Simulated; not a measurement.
# Cl2Tl5SmW2CdGe, PBE: a self-consistent calculation at fixed positions

Program: an electronic-structure code (development build), plane waves with its own PAW datasets. The cell is a stack of two films. It was generated, and needn't be a real material.

## Input

Lengths are in Å, energies in eV and positions fractional. Keys for the starting density, mixing and convergence are left out.

```yaml
crystal:
  lattice:
    - [7.027196, -0.000356, -0.000142]
    - [-1.897565, 6.41493, -0.000741]
    - [-0.000156, -0.000938, 7.721981]
  atoms:
    - { symbol: Cl, position: [0.034739, 0.943554, 0.130391] }
    - { symbol: Cl, position: [0.72098, 0.49985, 0.142325] }
    - { symbol: Tl, position: [0.372599, 0.704228, 0.140341] }
    - { symbol: Sm, position: [0.885927, 0.209915, 0.141375] }
    - { symbol: W, position: [0.537929, 0.664291, 0.802614] }
    - { symbol: W, position: [0.745658, 0.459283, 0.506527] }
    - { symbol: Cd, position: [0.233409, 0.966028, 0.502227] }
    - { symbol: Ge, position: [0.032431, 0.18249, 0.806304] }
    - { symbol: Tl, position: [0.407497, 0.155612, 0.782818] }
    - { symbol: Tl, position: [0.288236, 0.581315, 0.440258] }
    - { symbol: Tl, position: [0.852614, 0.008875, 0.559473] }
    - { symbol: Tl, position: [0.013209, 0.545461, 0.846716] }
kpoints:
  mp_grid: { grid: [3, 3, 3], shift: [0.0, 0.0, 0.0] }
magnetization:
  spin_polarized: false
scf:
  occupations: { method: fermi_dirac }
  lower_state_search: "off"
hamiltonian:
  pseudopotentials: { kind: paw }
  xc: pbe
basis:
  ecutwfc: 420
```

## Result

- Free energy: -100927.8033 eV per cell, -8410.6503 eV per atom (its zero depends on the PAW datasets)
- Energy extrapolated to zero smearing: -100927.2348 eV per cell
- Valence electrons: 157
- k-points at the start of the run: 14
- Spin: not polarised

Electrons near each atom are the smooth valence density's integral over a sphere (radii in Å: Cl 1.28, Tl 1.40, Sm 1.40, W 1.40, Cd 1.40, Ge 1.40). The spheres may overlap, only waves up to 11 Å⁻¹ are summed, and the values aren't ionic charges.

| Atom | Electrons |
|---|---|
| Cl 1 | 6.34 |
| Cl 2 | 6.24 |
| Tl 3 | 11.40 |
| Sm 4 | 13.91 |
| W 5 | 11.85 |
| W 6 | 11.82 |
| Cd 7 | 18.77 |
| Ge 8 | 13.10 |
| Tl 9 | 11.31 |
| Tl 10 | 11.40 |
| Tl 11 | 11.39 |
| Tl 12 | 11.35 |

Long-wave Fourier components of the smooth valence density, as its integral over the cell times exp(-iG·r), in electrons:

| h k l | d, Å | Re | Im |
|---|---|---|---|
| 0 0 1 | 7.722 | -10.7 | 16.4 |
| 1 0 0 | 6.739 | 15.6 | -9.17 |
| 0 1 0 | 6.415 | 2.05 | -2.15 |
| 1 -1 0 | 5.488 | -1.79 | 7.78 |
| 1 0 -1 | 5.077 | 1.06 | 10.0 |
| 1 0 1 | 5.077 | 7.51 | 8.27 |
| 0 1 -1 | 4.935 | -20.5 | -9.82 |
| 0 1 1 | 4.934 | -2.65 | -1.98 |
| 1 -1 1 | 4.474 | 3.03 | 31.5 |
| 1 -1 -1 | 4.473 | -6.66 | 7.80 |
| 1 1 0 | 4.101 | 31.0 | -38.7 |
| 0 0 2 | 3.861 | 5.74 | -4.88 |
| 1 1 -1 | 3.622 | -10.4 | 23.8 |
| 1 1 1 | 3.622 | -5.94 | -26.2 |

This state isn't known to be the ground state.
